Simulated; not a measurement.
# Co2O6BaPr, PBE: a self-consistent calculation at fixed positions

Program: an electronic-structure code (development build), plane waves with its own PAW datasets. The cell is strained, with displaced atoms. It was generated, and needn't be a real material.

## Input

Lengths are in Å, energies in eV and positions fractional. Keys for the starting density, mixing and convergence are left out.

```yaml
crystal:
  lattice:
    - [3.868795, 0.001984, -0.001186]
    - [0.001984, 3.869656, 0.002636]
    - [-0.002315, 0.005147, 7.548446]
  atoms:
    - { symbol: Co, position: [0.525816, 0.509038, 0.249402] }
    - { symbol: Co, position: [0.530316, 0.433163, 0.769313] }
    - { symbol: O, position: [0.491497, 0.959452, 0.216697] }
    - { symbol: O, position: [0.053396, 0.471887, 0.239891] }
    - { symbol: O, position: [0.412984, 0.998976, 0.789067] }
    - { symbol: O, position: [0.034023, 0.561408, 0.805157] }
    - { symbol: Ba, position: [0.958827, 0.958928, 0.999633] }
    - { symbol: Pr, position: [0.042575, 0.027605, 0.498724] }
    - { symbol: O, position: [0.562581, 0.503694, 0.008989] }
    - { symbol: O, position: [0.4667, 0.51339, 0.49134] }
kpoints:
  mp_grid: { grid: [5, 5, 3], shift: [0.0, 0.0, 0.5] }
magnetization:
  spin_polarized: false
scf:
  occupations: { method: fermi_dirac }
  lower_state_search: "off"
hamiltonian:
  pseudopotentials: { kind: paw }
  xc: pbe
basis:
  ecutwfc: 420
```

## Result

- Free energy: -26539.6382 eV per cell, -2653.9638 eV per atom (its zero depends on the PAW datasets)
- Energy extrapolated to zero smearing: -26539.3268 eV per cell
- Valence electrons: 93
- k-points at the start of the run: 38
- Spin: not polarised

Electrons near each atom are the smooth valence density's integral over a sphere (radii in Å: Co 1.39, O 0.95, Ba 1.40, Pr 1.40). The spheres may overlap, only waves up to 11 Å⁻¹ are summed, and the values aren't ionic charges.

| Atom | Electrons |
|---|---|
| Co 1 | 18.20 |
| Co 2 | 17.62 |
| O 3 | 5.69 |
| O 4 | 5.66 |
| O 5 | 5.69 |
| O 6 | 5.65 |
| Ba 7 | 7.82 |
| Pr 8 | 10.27 |
| O 9 | 5.74 |
| O 10 | 5.65 |

Long-wave Fourier components of the smooth valence density, as its integral over the cell times exp(-iG·r), in electrons:

| h k l | d, Å | Re | Im |
|---|---|---|---|
| 0 0 1 | 7.548 | 4.28 | -1.23 |
| 0 1 0 | 3.870 | -23.9 | -2.02 |
| 1 0 0 | 3.869 | -24.2 | -0.60 |
| 0 0 2 | 3.774 | -22.6 | 6.19 |
| 0 1 1 | 3.445 | 1.37 | 4.46 |
| 1 0 -1 | 3.444 | -4.76 | 3.81 |
| 1 0 1 | 3.442 | -2.30 | 6.17 |
| 0 1 -1 | 3.442 | -8.13 | -0.21 |
| 1 1 0 | 2.737 | 22.8 | -2.21 |
| 1 -1 0 | 2.735 | 21.6 | -8.77 |
| 0 1 2 | 2.704 | 21.5 | -1.14 |
| 1 0 -2 | 2.702 | 21.2 | 0.75 |
| 1 0 2 | 2.701 | 23.2 | -0.29 |
| 0 1 -2 | 2.700 | 20.4 | 6.90 |

This state isn't known to be the ground state.
